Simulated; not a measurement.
# Nd2S2, a composed functional: a self-consistent calculation at fixed positions

Program: an electronic-structure code (development build), plane waves with its own PAW datasets. The cell is a known structure type with other elements put in, at an estimated volume. It was generated, and needn't be a real material.

## Input

Lengths are in Å, energies in eV and positions fractional. Keys for the starting density, mixing and convergence are left out.

```yaml
crystal:
  lattice:
    - [2.886541, 2.886541, 5.773082]
    - [5.773082, 2.886541, 2.886541]
    - [2.886541, 5.773082, 2.886541]
  atoms:
    - { symbol: Nd, position: [0.0, 0.0, 0.0], spin: 3.0 }
    - { symbol: Nd, position: [0.5, 0.5, 0.5], spin: 3.0 }
    - { symbol: S, position: [0.25, 0.25, 0.25] }
    - { symbol: S, position: [0.75, 0.75, 0.75] }
kpoints:
  mp_grid: { grid: [5, 5, 5], shift: [0.0, 0.0, 0.0] }
magnetization:
  spin_polarized: true
scf:
  occupations: { method: fermi_dirac }
hamiltonian:
  pseudopotentials: { kind: paw }
  xc:
    exchange: { pbe: { weight: 1.0, kappa: 0.709, mu: 0.1943 } }
    correlation: lda
basis:
  ecutwfc: 420
```

## Result

- Free energy: -16575.4745 eV per cell, -4143.8686 eV per atom (its zero depends on the PAW datasets)
- Energy extrapolated to zero smearing: -16575.3562 eV per cell
- Valence electrons: 40
- k-points at the start of the run: 63 (the crystal's symmetry wasn't imposed)
- Spin: collinear
- Total spin moment of the cell: about 7.4 μB

Electrons near each atom are the smooth valence density's integral over a sphere (radii in Å: Nd 1.40, S 1.32). The spheres may overlap, only waves up to 11 Å⁻¹ are summed, and the values aren't ionic charges. The spin moments are the program's own, from other spheres that don't overlap.

| Atom | Electrons | Spin moment, μB |
|---|---|---|
| Nd 1 | 11.64 | 3.44 |
| Nd 2 | 11.64 | 3.44 |
| S 3 | 5.51 | -0.03 |
| S 4 | 5.51 | -0.03 |

Long-wave Fourier components of the smooth valence density, as its integral over the cell times exp(-iG·r), in electrons:

| h k l | d, Å | Re | Im |
|---|---|---|---|
| 0 1 1 | 3.333 | 8.62 | 0.00 |
| 1 0 1 | 3.333 | 8.62 | 0.00 |
| 1 1 0 | 3.333 | 8.62 | 0.00 |
| 2 2 2 | 3.333 | 8.61 | 0.00 |
| 1 1 2 | 2.886 | 17.8 | 0.00 |
| 1 2 1 | 2.886 | 17.8 | 0.00 |
| 2 1 1 | 2.886 | 17.8 | 0.00 |
| 0 1 -1 | 2.041 | 8.64 | 0.00 |
| 1 0 -1 | 2.041 | 8.64 | 0.00 |
| 1 -1 0 | 2.041 | 8.64 | 0.00 |
| 2 3 3 | 2.041 | 8.65 | 0.00 |
| 3 2 3 | 2.041 | 8.65 | 0.00 |
| 3 3 2 | 2.041 | 8.65 | 0.00 |
| 2 3 1 | 1.741 | 3.75 | 0.00 |

This state isn't known to be the ground state. An open f shell has many self-consistent states, and a run often ends in a higher one.
